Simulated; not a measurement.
# Hg2Se3Sn, HSE06: a self-consistent calculation at fixed positions

Program: an electronic-structure code (development build), plane waves with its own PAW datasets. The cell is a crystal's, with a point defect. It was generated, and needn't be a real material.

## Input

Lengths are in Å, energies in eV and positions fractional. Keys for the starting density, mixing and convergence are left out.

```yaml
crystal:
  lattice:
    - [-0.027788, 5.724354, -0.00864]
    - [5.81361, -0.027788, -0.05102]
    - [2.943944, 2.856926, -5.779412]
  atoms:
    - { symbol: Hg, position: [0.499359, 0.544145, 0.979349] }
    - { symbol: Hg, position: [0.237713, 0.764555, 0.503097] }
    - { symbol: Se, position: [0.681691, 0.696117, 0.209894] }
    - { symbol: Se, position: [0.382839, 0.895206, 0.797135] }
    - { symbol: Se, position: [0.11989, 0.128269, 0.19818] }
    - { symbol: Sn, position: [0.758058, 0.244863, 0.492564] }
kpoints:
  mp_grid: { grid: [2, 2, 2], shift: [0, 0, 0] }
magnetization:
  spin_polarized: false
scf:
  occupations: { method: fermi_dirac }
hamiltonian:
  pseudopotentials: { kind: paw }
  xc: hse06
basis:
  ecutwfc: 420
```

## Result

The hybrid ran on the mesh above. Its free energy and density were then corrected to a 4×4×3 mesh, by adding the change that a PBE run showed between the two meshes.

- Free energy: -50072.0416 eV per cell, -8345.3403 eV per atom (its zero depends on the PAW datasets)
- Valence electrons: 102
- k-points at the start of the run: 8
- Spin: not polarised

Electrons near each atom are the smooth valence density's integral over a sphere (radii in Å: Hg 1.40, Se 1.40, Sn 1.40). The spheres may overlap, only waves up to 11 Å⁻¹ are summed, and the values aren't ionic charges.

| Atom | Electrons |
|---|---|
| Hg 1 | 18.81 |
| Hg 2 | 18.47 |
| Se 3 | 14.93 |
| Se 4 | 15.40 |
| Se 5 | 14.99 |
| Sn 6 | 12.22 |

Long-wave Fourier components of the smooth valence density, as its integral over the cell times exp(-iG·r), in electrons:

| h k l | d, Å | Re | Im |
|---|---|---|---|
| 0 0 1 | 5.749 | 0.41 | -11.6 |
| 0 1 1 | 5.225 | -19.0 | 5.43 |
| 0 1 0 | 5.151 | 1.70 | 21.6 |
| 1 0 1 | 5.131 | -6.70 | -13.1 |
| 1 0 0 | 5.118 | -20.6 | -11.7 |
| 1 -1 0 | 4.098 | 2.42 | 3.41 |
| 1 1 1 | 4.059 | -21.7 | -5.14 |
| 1 -1 -1 | 3.353 | 36.4 | 37.1 |
| 1 1 2 | 3.339 | 40.1 | 28.2 |
| 1 -1 1 | 3.321 | 40.1 | -26.0 |
| 1 1 0 | 3.293 | 24.9 | -35.0 |
| 0 1 2 | 3.226 | -24.6 | -1.76 |
| 1 0 2 | 3.189 | -3.27 | -11.9 |
| 1 0 -1 | 3.180 | -25.8 | 15.4 |

This state isn't known to be the ground state.
